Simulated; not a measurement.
# S4Nb2Na2, r2SCAN +U: a self-consistent calculation at fixed positions

Program: an electronic-structure code (development build), plane waves with its own PAW datasets. The cell is disordered. It was generated, and needn't be a real material.

## Input

Lengths are in Å, energies in eV and positions fractional. Keys for the starting density, mixing and convergence are left out.

```yaml
crystal:
  lattice:
    - [6.508002, -0.529894, -0.543446]
    - [-0.153896, 4.783425, 0.048203]
    - [0.438587, -0.698422, 5.160469]
  atoms:
    - { symbol: S, position: [0.509416, 0.616345, 0.961634] }
    - { symbol: S, position: [0.516914, 0.072968, 0.176455] }
    - { symbol: S, position: [0.417122, 0.083103, 0.753061] }
    - { symbol: S, position: [0.239576, 0.455202, 0.678747] }
    - { symbol: Nb, position: [0.064675, 0.870294, 0.501227] }
    - { symbol: Nb, position: [0.179293, 0.34085, 0.166168] }
    - { symbol: Na, position: [0.600213, 0.670965, 0.465778] }
    - { symbol: Na, position: [0.815673, 0.306365, 0.798847] }
kpoints:
  mp_grid: { grid: [3, 4, 4], shift: [0.5, 0.0, 0.5] }
magnetization:
  spin_polarized: false
scf:
  occupations: { method: fermi_dirac }
  lower_state_search: "off"
hamiltonian:
  pseudopotentials: { kind: paw }
  xc: r2scan
  hubbard:
    projectors: all-electron-ortho-atomic
    sites: [{ species: Nb, l: d, u_eff: 0.97 }]
basis:
  ecutwfc: 500
```

## Result

- Free energy: -15721.5545 eV per cell, -1965.1943 eV per atom (its zero depends on the PAW datasets)
- Energy extrapolated to zero smearing: -15721.4442 eV per cell
- Valence electrons: 68
- k-points at the start of the run: 24
- Spin: not polarised

Electrons near each atom are the smooth valence density's integral over a sphere (radii in Å: S 1.32, Nb 1.40, Na 1.40). The spheres may overlap, only waves up to 11 Å⁻¹ are summed, and the values aren't ionic charges.

| Atom | Electrons |
|---|---|
| S 1 | 5.43 |
| S 2 | 5.34 |
| S 3 | 5.44 |
| S 4 | 5.53 |
| Nb 5 | 11.06 |
| Nb 6 | 11.10 |
| Na 7 | 8.47 |
| Na 8 | 8.39 |

Eigenvalues of the Hubbard occupation matrices (for one spin):

- Nb 5 4d: 0.24 0.26 0.35 0.56 0.66
- Nb 6 4d: 0.28 0.32 0.41 0.47 0.61

Long-wave Fourier components of the smooth valence density, as the integral over the cell of the density times exp(-iG·r), in electrons:

| h k l | d, Å | Re | Im |
|---|---|---|---|
| 1 0 0 | 6.510 | -2.43 | -8.66 |
| 0 0 1 | 5.184 | -5.82 | 2.61 |
| 0 1 0 | 4.717 | -4.65 | -3.85 |
| 1 0 -1 | 4.059 | 1.88 | -0.89 |
| 1 0 1 | 4.051 | -11.7 | -0.33 |
| 1 -1 0 | 4.043 | 5.16 | 4.26 |
| 0 1 -1 | 3.730 | -7.26 | -14.6 |
| 1 1 0 | 3.630 | -1.32 | -5.20 |
| 1 -1 1 | 3.367 | -3.61 | -1.70 |
| 0 1 1 | 3.289 | -1.68 | -15.7 |
| 2 0 0 | 3.255 | 2.16 | -11.5 |
| 1 1 -1 | 3.121 | -9.44 | -9.32 |
| 1 -1 -1 | 3.035 | -11.6 | 15.4 |
| 1 1 1 | 2.845 | -2.30 | 10.1 |

This state isn't known to be the ground state.
